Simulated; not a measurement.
# Os2Ga4NEr3In, r2SCAN: a self-consistent calculation at fixed positions

Program: an electronic-structure code (development build), plane waves with its own PAW datasets. The cell is a stack of two films. It was generated, and needn't be a real material.

## Input

Lengths are in Å, energies in eV and positions fractional. Keys for the starting density, mixing and convergence are left out.

```yaml
crystal:
  lattice:
    - [4.805636, -0.016658, 0.073069]
    - [-0.574834, 4.672106, -0.016402]
    - [0.131726, -0.014796, 8.763001]
  atoms:
    - { symbol: Os, position: [0.244885, 0.426857, 0.372621] }
    - { symbol: Os, position: [0.983212, 0.615452, 0.065911] }
    - { symbol: Ga, position: [0.349887, 0.935436, 0.230248] }
    - { symbol: Ga, position: [0.48342, 0.46828, 0.087649] }
    - { symbol: Ga, position: [0.874938, 0.094162, 0.191731] }
    - { symbol: Ga, position: [0.748689, 0.553274, 0.35003] }
    - { symbol: "N", position: [0.667433, 0.271186, 0.828325] }
    - { symbol: Er, position: [0.152128, 0.257556, 0.824627] }
    - { symbol: Er, position: [0.678096, 0.769077, 0.829816] }
    - { symbol: Er, position: [0.673409, 0.236218, 0.569465] }
    - { symbol: In, position: [0.159382, 0.748284, 0.566113] }
kpoints:
  mp_grid: { grid: [4, 4, 2], shift: [0.0, 0.5, 0.5] }
magnetization:
  spin_polarized: false
scf:
  occupations: { method: fermi_dirac, width: 0.053 }
  lower_state_search: standard
hamiltonian:
  pseudopotentials: { kind: paw }
  xc: r2scan
basis:
  ecutwfc: 500
```

## Result

- Free energy: -80243.4705 eV per cell, -7294.8610 eV per atom (its zero depends on the PAW datasets)
- Energy extrapolated to zero smearing: -80243.2522 eV per cell
- Valence electrons: 168
- k-points at the start of the run: 16
- Spin: not polarised

Electrons near each atom are the smooth valence density's integral over a sphere (radii in Å: Os 1.40, Ga 1.40, N 1.02, Er 1.40, In 1.40). The spheres may overlap, only waves up to 11 Å⁻¹ are summed, and the values aren't ionic charges.

| Atom | Electrons |
|---|---|
| Os 1 | 15.14 |
| Os 2 | 15.03 |
| Ga 3 | 12.24 |
| Ga 4 | 12.40 |
| Ga 5 | 12.25 |
| Ga 6 | 12.55 |
| N 7 | 4.85 |
| Er 8 | 20.13 |
| Er 9 | 20.25 |
| Er 10 | 20.25 |
| In 11 | 11.87 |

Long-wave Fourier components of the smooth valence density, as its integral over the cell times exp(-iG·r), in electrons:

| h k l | d, Å | Re | Im |
|---|---|---|---|
| 0 0 1 | 8.760 | 4.28 | -2.46 |
| 1 0 0 | 4.766 | 0.85 | 10.2 |
| 0 1 0 | 4.670 | -20.5 | -9.86 |
| 0 0 2 | 4.380 | -13.2 | 5.97 |
| 1 0 1 | 4.239 | -3.03 | -0.77 |
| 1 0 -1 | 4.136 | 15.0 | 1.33 |
| 0 1 -1 | 4.127 | -7.30 | 2.85 |
| 0 1 1 | 4.115 | 6.94 | 18.9 |
| 1 -1 0 | 3.567 | 4.69 | 1.53 |
| 1 -1 1 | 3.332 | 16.7 | 20.2 |
| 1 -1 -1 | 3.275 | 35.9 | 1.47 |
| 1 0 2 | 3.274 | 5.13 | 2.69 |
| 0 1 -2 | 3.200 | -18.8 | 13.0 |
| 0 1 2 | 3.190 | -21.1 | -9.83 |

This state isn't known to be the ground state.
